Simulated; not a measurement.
# Rb2F6Fe2, r2SCAN +U: a self-consistent calculation at fixed positions

Program: an electronic-structure code (development build), plane waves with its own PAW datasets. The cell is a known structure type with other elements put in, at an estimated volume. It was generated, and needn't be a real material.

## Input

Lengths are in Å, energies in eV and positions fractional. Keys for the starting density, mixing and convergence are left out.

```yaml
crystal:
  lattice:
    - [4.122156, 0.0, 4.122156]
    - [0.0, 4.122156, 0.0]
    - [4.122156, 0.0, -4.122156]
  atoms:
    - { symbol: Rb, position: [0.0, 0.0, 0.0] }
    - { symbol: Rb, position: [0.5, 0.0, 0.5] }
    - { symbol: F, position: [0.25, 0.5, 0.25] }
    - { symbol: F, position: [0.75, 0.5, 0.75] }
    - { symbol: F, position: [0.25, 0.5, 0.75] }
    - { symbol: F, position: [0.75, 0.5, 0.25] }
    - { symbol: F, position: [0.0, 0.0, 0.5] }
    - { symbol: F, position: [0.5, 0.0, 0.0] }
    - { symbol: Fe, position: [0.0, 0.5, 0.5] }
    - { symbol: Fe, position: [0.5, 0.5, 0.0] }
kpoints:
  mp_grid: { grid: [3, 5, 3], shift: [0.5, 0.0, 0.5] }
magnetization:
  spin_polarized: true
scf:
  occupations: { method: fermi_dirac, width: 0.0419 }
hamiltonian:
  pseudopotentials: { kind: paw }
  xc: r2scan
  hubbard:
    projectors: all-electron-ortho-atomic
    sites: [{ species: Fe, l: d, u_eff: 5.73 }]
    double_counting: amf
basis:
  ecutwfc: 500
```

## Result

- Free energy: -20405.4228 eV per cell, -2040.5423 eV per atom (its zero depends on the PAW datasets)
- Energy extrapolated to zero smearing: -20405.4228 eV per cell
- Valence electrons: 92
- k-points at the start of the run: 23 (the crystal's symmetry wasn't imposed)
- Spin: collinear, with every site's spin moment under 0.01 μB

Electrons near each atom are the smooth valence density's integral over a sphere (radii in Å: Rb 1.40, F 0.96, Fe 1.40). The spheres may overlap, only waves up to 11 Å⁻¹ are summed, and the values aren't ionic charges.

| Atom | Electrons |
|---|---|
| Rb 1 | 7.50 |
| Rb 2 | 7.50 |
| F 3 | 6.77 |
| F 4 | 6.77 |
| F 5 | 6.77 |
| F 6 | 6.77 |
| F 7 | 6.77 |
| F 8 | 6.77 |
| Fe 9 | 15.38 |
| Fe 10 | 15.38 |

Long-wave Fourier components of the smooth valence density, as its integral over the cell times exp(-iG·r), in electrons:

| h k l | d, Å | Re | Im |
|---|---|---|---|
| 0 1 0 | 4.122 | -26.8 | 0.00 |
| 1 0 1 | 4.122 | -26.8 | 0.00 |
| 1 0 -1 | 4.122 | -26.8 | 0.00 |
| 0 0 2 | 2.915 | 19.4 | 0.00 |
| 1 1 1 | 2.915 | 19.3 | 0.00 |
| 1 1 -1 | 2.915 | 19.3 | 0.00 |
| 1 -1 1 | 2.915 | 19.4 | 0.00 |
| 1 -1 -1 | 2.915 | 19.4 | 0.00 |
| 2 0 0 | 2.915 | 19.3 | 0.00 |
| 0 1 2 | 2.380 | 14.6 | 0.00 |
| 0 1 -2 | 2.380 | 14.6 | 0.00 |
| 2 1 0 | 2.380 | 14.6 | 0.00 |
| 2 -1 0 | 2.380 | 14.6 | 0.00 |
| 0 2 0 | 2.061 | 46.3 | 0.00 |

This state isn't known to be the ground state.
